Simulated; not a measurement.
# Li3YBi2, r2SCAN: a self-consistent calculation at fixed positions

Program: an electronic-structure code (development build), plane waves with its own PAW datasets. The cell is a known structure type with other elements put in, then strained and with its atoms displaced. It was generated, and needn't be a real material.

## Input

Lengths are in Å, energies in eV and positions fractional. Keys for the starting density, mixing and convergence are left out.

```yaml
crystal:
  lattice:
    - [4.569157, -0.008429, 0.065361]
    - [-2.291878, 3.825324, -0.043096]
    - [0.1037, -0.019081, 7.075588]
  atoms:
    - { symbol: Li, position: [0.337878, 0.663089, 0.673267] }
    - { symbol: Li, position: [0.658365, 0.300939, 0.346255] }
    - { symbol: Li, position: [0.947974, 0.950597, 0.514089] }
    - { symbol: "Y", position: [0.935076, 0.997654, 0.98041] }
    - { symbol: Bi, position: [0.414961, 0.654518, 0.236036] }
    - { symbol: Bi, position: [0.632644, 0.256736, 0.725277] }
kpoints:
  mp_grid: { grid: [5, 5, 3], shift: [0.0, 0.5, 0.0] }
magnetization:
  spin_polarized: false
scf:
  occupations: { method: fermi_dirac }
  lower_state_search: "off"
hamiltonian:
  pseudopotentials: { kind: paw }
  xc: r2scan
basis:
  ecutwfc: 500
```

## Result

- Free energy: -29300.4843 eV per cell, -4883.4140 eV per atom (its zero depends on the PAW datasets)
- Energy extrapolated to zero smearing: -29300.4825 eV per cell
- Valence electrons: 50
- k-points at the start of the run: 38
- Spin: not polarised

Electrons near each atom are the smooth valence density's integral over a sphere (radii in Å: Li 1.40, Y 1.40, Bi 1.40). The spheres may overlap, only waves up to 11 Å⁻¹ are summed, and the values aren't ionic charges.

| Atom | Electrons |
|---|---|
| Li 1 | 3.09 |
| Li 2 | 2.99 |
| Li 3 | 2.66 |
| Y 4 | 8.91 |
| Bi 5 | 13.19 |
| Bi 6 | 13.22 |

Long-wave Fourier components of the smooth valence density, as its integral over the cell times exp(-iG·r), in electrons:

| h k l | d, Å | Re | Im |
|---|---|---|---|
| 0 0 1 | 7.073 | 2.97 | 1.40 |
| 1 -1 0 | 3.927 | -0.56 | 5.91 |
| 1 0 0 | 3.914 | -9.75 | 5.73 |
| 0 1 0 | 3.821 | 0.79 | -1.20 |
| 0 0 2 | 3.537 | -12.1 | -3.13 |
| 1 -1 1 | 3.474 | 18.2 | -1.86 |
| 1 0 1 | 3.457 | -3.85 | 2.74 |
| 1 -1 -1 | 3.394 | -6.45 | 9.96 |
| 1 0 -1 | 3.393 | 13.5 | -2.44 |
| 0 1 -1 | 3.369 | -8.66 | -3.36 |
| 0 1 1 | 3.354 | 17.5 | 6.98 |
| 1 -1 2 | 2.665 | 12.6 | 0.89 |
| 1 0 2 | 2.654 | 14.6 | 4.26 |
| 0 1 -2 | 2.603 | 8.62 | -0.51 |

This state isn't known to be the ground state.
